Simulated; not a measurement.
# P2LuK, a composed functional: a self-consistent calculation at fixed positions

Program: an electronic-structure code (development build), plane waves with its own PAW datasets. The cell is a known structure type with other elements put in, then strained and with its atoms displaced. It was generated, and needn't be a real material.

## Input

Lengths are in Å, energies in eV and positions fractional. Keys for the starting density, mixing and convergence are left out.

```yaml
crystal:
  lattice:
    - [3.780456, -0.024696, 0.138613]
    - [-1.911616, 3.20674, -0.019846]
    - [0.278477, -2.020728, 7.276358]
  atoms:
    - { symbol: P, position: [0.247269, 0.45735, 0.700875] }
    - { symbol: P, position: [0.78926, 0.585542, 0.293917] }
    - { symbol: Lu, position: [0.537685, 0.069506, 0.484962] }
    - { symbol: K, position: [0.988471, 0.975584, 0.006475] }
kpoints:
  mp_grid: { grid: [6, 6, 3], shift: [0.5, 0.0, 0.5] }
magnetization:
  spin_polarized: false
scf:
  occupations: { method: fermi_dirac, width: 0.0933 }
  lower_state_search: "off"
hamiltonian:
  pseudopotentials: { kind: paw }
  xc: { exchange: { rpw86: 0.65, b88: 0.35 }, correlation: lyp }
basis:
  ecutwfc: 420
```

## Result

- Free energy: -17864.9965 eV per cell, -4466.2491 eV per atom (its zero depends on the PAW datasets)
- Energy extrapolated to zero smearing: -17864.9436 eV per cell
- Valence electrons: 44
- k-points at the start of the run: 54
- Spin: not polarised

Electrons near each atom are the smooth valence density's integral over a sphere (radii in Å: P 1.39, Lu 1.40, K 1.40). The spheres may overlap, only waves up to 11 Å⁻¹ are summed, and the values aren't ionic charges.

| Atom | Electrons |
|---|---|
| P 1 | 4.51 |
| P 2 | 4.70 |
| Lu 3 | 23.26 |
| K 4 | 7.97 |

Long-wave Fourier components of the smooth valence density, as its integral over the cell times exp(-iG·r), in electrons:

| h k l | d, Å | Re | Im |
|---|---|---|---|
| 0 0 1 | 7.292 | -17.6 | -2.56 |
| 0 0 2 | 3.646 | 20.1 | 2.99 |
| 1 0 0 | 3.229 | -11.5 | 4.58 |
| 1 -1 0 | 3.212 | -11.0 | -4.02 |
| 1 -1 1 | 3.174 | 18.1 | 4.38 |
| 0 1 -1 | 3.146 | -10.5 | 10.0 |
| 0 1 0 | 3.091 | 17.4 | -6.13 |
| 1 0 -1 | 3.032 | 17.7 | -4.58 |
| 1 0 1 | 2.880 | 24.6 | -2.55 |
| 1 -1 -1 | 2.750 | 23.4 | 1.56 |
| 0 1 -2 | 2.721 | 20.5 | -8.88 |
| 1 -1 2 | 2.681 | -9.47 | -6.74 |
| 0 1 1 | 2.618 | -8.78 | 5.63 |
| 1 0 -2 | 2.505 | -8.72 | 6.77 |

This state isn't known to be the ground state.
